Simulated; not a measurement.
# Zn2Na2N4H8, r2SCAN: a self-consistent calculation at fixed positions

Program: an electronic-structure code (development build), plane waves with its own PAW datasets. The cell is a known structure type with other elements put in, then strained and with its atoms displaced. It was generated, and needn't be a real material.

## Input

Lengths are in Å, energies in eV and positions fractional. Keys for the starting density, mixing and convergence are left out.

```yaml
crystal:
  lattice:
    - [3.874969, 0.109825, 0.045352]
    - [0.179627, 6.517291, 0.036346]
    - [-0.962685, 0.00849, 6.619986]
  atoms:
    - { symbol: Zn, position: [0.761416, 0.960401, 0.548435] }
    - { symbol: Zn, position: [0.238332, 0.439788, 0.435362] }
    - { symbol: Na, position: [0.781968, 0.325277, 0.624271] }
    - { symbol: Na, position: [0.222485, 0.827682, 0.379917] }
    - { symbol: "N", position: [0.813376, 0.847061, 0.811309] }
    - { symbol: "N", position: [0.17582, 0.33696, 0.177626] }
    - { symbol: H, position: [0.820029, 0.68653, 0.809838] }
    - { symbol: H, position: [0.173698, 0.176421, 0.191255] }
    - { symbol: H, position: [0.041496, 0.861117, 0.883481] }
    - { symbol: H, position: [0.928778, 0.36144, 0.105271] }
    - { symbol: "N", position: [0.596546, 0.906852, 0.937734] }
    - { symbol: "N", position: [0.390535, 0.40528, 0.068778] }
    - { symbol: H, position: [0.594095, 0.037357, 0.926674] }
    - { symbol: H, position: [0.407939, 0.546509, 0.075623] }
    - { symbol: H, position: [0.724445, 0.900994, 0.057386] }
    - { symbol: H, position: [0.233846, 0.38538, 0.929063] }
kpoints:
  mp_grid: { grid: [5, 3, 3], shift: [0.5, 0.0, 0.5] }
magnetization:
  spin_polarized: false
scf:
  occupations: { method: fermi_dirac }
  lower_state_search: "off"
hamiltonian:
  pseudopotentials: { kind: paw }
  xc: r2scan
basis:
  ecutwfc: 500
```

## Result

- Free energy: -11287.0268 eV per cell, -705.4392 eV per atom (its zero depends on the PAW datasets)
- Energy extrapolated to zero smearing: -11286.9949 eV per cell
- Valence electrons: 70
- k-points at the start of the run: 23
- Spin: not polarised

Electrons near each atom are the smooth valence density's integral over a sphere (radii in Å: Zn 1.40, Na 1.40, N 1.02, H 0.66). The spheres may overlap, only waves up to 11 Å⁻¹ are summed, and the values aren't ionic charges.

| Atom | Electrons |
|---|---|
| Zn 1 | 11.56 |
| Zn 2 | 11.63 |
| Na 3 | 8.58 |
| Na 4 | 8.56 |
| N 5 | 5.91 |
| N 6 | 5.98 |
| H 7 | 0.93 |
| H 8 | 0.92 |
| H 9 | 1.10 |
| H 10 | 0.99 |
| N 11 | 6.10 |
| N 12 | 5.93 |
| H 13 | 1.37 |
| H 14 | 1.16 |
| H 15 | 1.30 |
| H 16 | 0.92 |

Long-wave Fourier components of the smooth valence density, as its integral over the cell times exp(-iG·r), in electrons:

| h k l | d, Å | Re | Im |
|---|---|---|---|
| 0 0 1 | 6.630 | -15.5 | -0.83 |
| 0 1 0 | 6.509 | 0.93 | -1.62 |
| 0 1 1 | 4.669 | -3.25 | 9.62 |
| 0 1 -1 | 4.621 | 1.76 | -8.22 |
| 1 0 0 | 3.837 | 1.56 | -0.05 |
| 1 0 -1 | 3.530 | 16.8 | -0.46 |
| 1 1 0 | 3.390 | -3.09 | 18.3 |
| 0 0 2 | 3.315 | 15.2 | 1.00 |
| 0 2 0 | 3.255 | 6.61 | 35.5 |
| 1 -1 0 | 3.226 | 2.11 | 19.1 |
| 1 1 -1 | 3.166 | -8.43 | -5.34 |
| 1 0 1 | 3.145 | -29.8 | -0.28 |
| 1 -1 -1 | 3.044 | 6.61 | -3.57 |
| 0 1 2 | 2.967 | -14.8 | 3.20 |

This state isn't known to be the ground state.
